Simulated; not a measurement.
# Zr2Br2, a composed functional: a self-consistent calculation at fixed positions

Program: an electronic-structure code (development build), plane waves with its own PAW datasets. The cell is a known structure type with other elements put in, then strained and with its atoms displaced. It was generated, and needn't be a real material.

## Input

Lengths are in Å, energies in eV and positions fractional. Keys for the starting density, mixing and convergence are left out.

```yaml
crystal:
  lattice:
    - [3.573786, 0.106963, 0.116615]
    - [-1.69426, 2.888385, -0.109388]
    - [-1.444528, 0.769594, 9.880269]
  atoms:
    - { symbol: Zr, position: [0.103338, 0.721244, 0.618963] }
    - { symbol: Zr, position: [0.766991, 0.189192, 0.347986] }
    - { symbol: Br, position: [0.44405, 0.741597, 0.166711] }
    - { symbol: Br, position: [0.692586, 0.423289, 0.84557] }
kpoints:
  mp_grid: { grid: [6, 6, 2], shift: [0.0, 0.0, 0.0] }
magnetization:
  spin_polarized: false
scf:
  occupations: { method: fermi_dirac }
  lower_state_search: "off"
hamiltonian:
  pseudopotentials: { kind: paw }
  xc: { exchange: r2scan, correlation: pbe }
basis:
  ecutwfc: 500
```

## Result

- Free energy: -13976.7532 eV per cell, -3494.1883 eV per atom (its zero depends on the PAW datasets)
- Energy extrapolated to zero smearing: -13976.7257 eV per cell
- Valence electrons: 38
- k-points at the start of the run: 40
- Spin: not polarised

Electrons near each atom are the smooth valence density's integral over a sphere (radii in Å: Zr 1.40, Br 1.40). The spheres may overlap, only waves up to 11 Å⁻¹ are summed, and the values aren't ionic charges.

| Atom | Electrons |
|---|---|
| Zr 1 | 9.76 |
| Zr 2 | 10.02 |
| Br 3 | 6.37 |
| Br 4 | 6.15 |

Long-wave Fourier components of the smooth valence density, as its integral over the cell times exp(-iG·r), in electrons:

| h k l | d, Å | Re | Im |
|---|---|---|---|
| 0 0 1 | 9.935 | -7.70 | -1.75 |
| 0 0 2 | 4.968 | -6.39 | 0.07 |
| 0 0 3 | 3.312 | 3.45 | 4.13 |
| 1 0 0 | 3.130 | 1.58 | 4.34 |
| 1 0 -1 | 3.045 | -9.82 | -4.02 |
| 1 -1 0 | 2.949 | -10.4 | -1.25 |
| 0 1 0 | 2.933 | -1.34 | 1.83 |
| 1 0 1 | 2.930 | -1.60 | 4.21 |
| 1 -1 -1 | 2.929 | -3.89 | -0.66 |
| 0 1 1 | 2.861 | -6.37 | -4.59 |
| 0 1 -1 | 2.766 | 2.60 | 3.59 |
| 1 -1 1 | 2.735 | 13.2 | 2.50 |
| 1 0 -2 | 2.732 | 12.2 | 0.00 |
| 1 -1 -2 | 2.688 | 3.32 | -1.14 |

This state isn't known to be the ground state.
